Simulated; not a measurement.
# Al3O4H2, a composed functional: a self-consistent calculation at fixed positions

Program: an electronic-structure code (development build), plane waves with its own PAW datasets. The cell is a crystal's, with a point defect. It was generated, and needn't be a real material.

## Input

Lengths are in Å, energies in eV and positions fractional. Keys for the starting density, mixing and convergence are left out.

```yaml
crystal:
  lattice:
    - [4.907024, 0.016445, 0.030144]
    - [0.014741, 4.42992, 0.005301]
    - [0.018115, 0.003554, 2.978004]
  atoms:
    - { symbol: Al, position: [0.981416, 0.295395, 0.984112] }
    - { symbol: Al, position: [0.492107, 0.715684, 0.527664] }
    - { symbol: O, position: [0.338564, 0.494901, 0.010609] }
    - { symbol: O, position: [0.840351, 0.498417, 0.497755] }
    - { symbol: O, position: [0.644637, 0.01076, 0.004216] }
    - { symbol: O, position: [0.137127, 0.991654, 0.494079] }
    - { symbol: H, position: [0.515636, 0.199906, 0.003569] }
    - { symbol: H, position: [0.016435, 0.809472, 0.492634] }
    - { symbol: Al, position: [0.561806, 0.233384, 0.479338] }
kpoints:
  mp_grid: { grid: [4, 4, 6], shift: [0.5, 0.0, 0.0] }
magnetization:
  spin_polarized: false
scf:
  occupations: { method: fermi_dirac }
  lower_state_search: "off"
hamiltonian:
  pseudopotentials: { kind: paw }
  xc: { exchange: { b88: 0.75, slater: 0.25 }, correlation: pbe }
basis:
  ecutwfc: 420
```

## Result

- Free energy: -3867.2102 eV per cell, -429.6900 eV per atom (its zero depends on the PAW datasets)
- Energy extrapolated to zero smearing: -3867.1704 eV per cell
- Valence electrons: 35
- k-points at the start of the run: 48
- Spin: not polarised

Electrons near each atom are the smooth valence density's integral over a sphere (radii in Å: Al 1.40, O 0.95, H 0.66). The spheres may overlap, only waves up to 11 Å⁻¹ are summed, and the values aren't ionic charges.

| Atom | Electrons |
|---|---|
| Al 1 | 3.33 |
| Al 2 | 3.49 |
| O 3 | 5.83 |
| O 4 | 5.92 |
| O 5 | 6.02 |
| O 6 | 5.87 |
| H 7 | 1.10 |
| H 8 | 0.99 |
| Al 9 | 4.77 |

Long-wave Fourier components of the smooth valence density, as its integral over the cell times exp(-iG·r), in electrons:

| h k l | d, Å | Re | Im |
|---|---|---|---|
| 1 0 0 | 4.907 | -1.38 | 0.78 |
| 0 1 0 | 4.430 | -0.06 | -1.69 |
| 1 1 0 | 3.299 | 0.96 | 1.09 |
| 1 -1 0 | 3.277 | -0.81 | -0.80 |
| 0 0 1 | 2.978 | -0.79 | -0.60 |
| 1 0 1 | 2.560 | -9.62 | -0.50 |
| 1 0 -1 | 2.532 | -9.21 | -0.61 |
| 0 1 1 | 2.474 | -0.12 | -1.47 |
| 0 1 -1 | 2.469 | -0.12 | -1.53 |
| 2 0 0 | 2.453 | -3.45 | -0.78 |
| 1 1 1 | 2.221 | -0.80 | 11.2 |
| 0 2 0 | 2.215 | 13.4 | 0.34 |
| 1 -1 1 | 2.211 | -0.76 | 10.8 |
| 1 1 -1 | 2.200 | -1.10 | 11.4 |

This state isn't known to be the ground state.
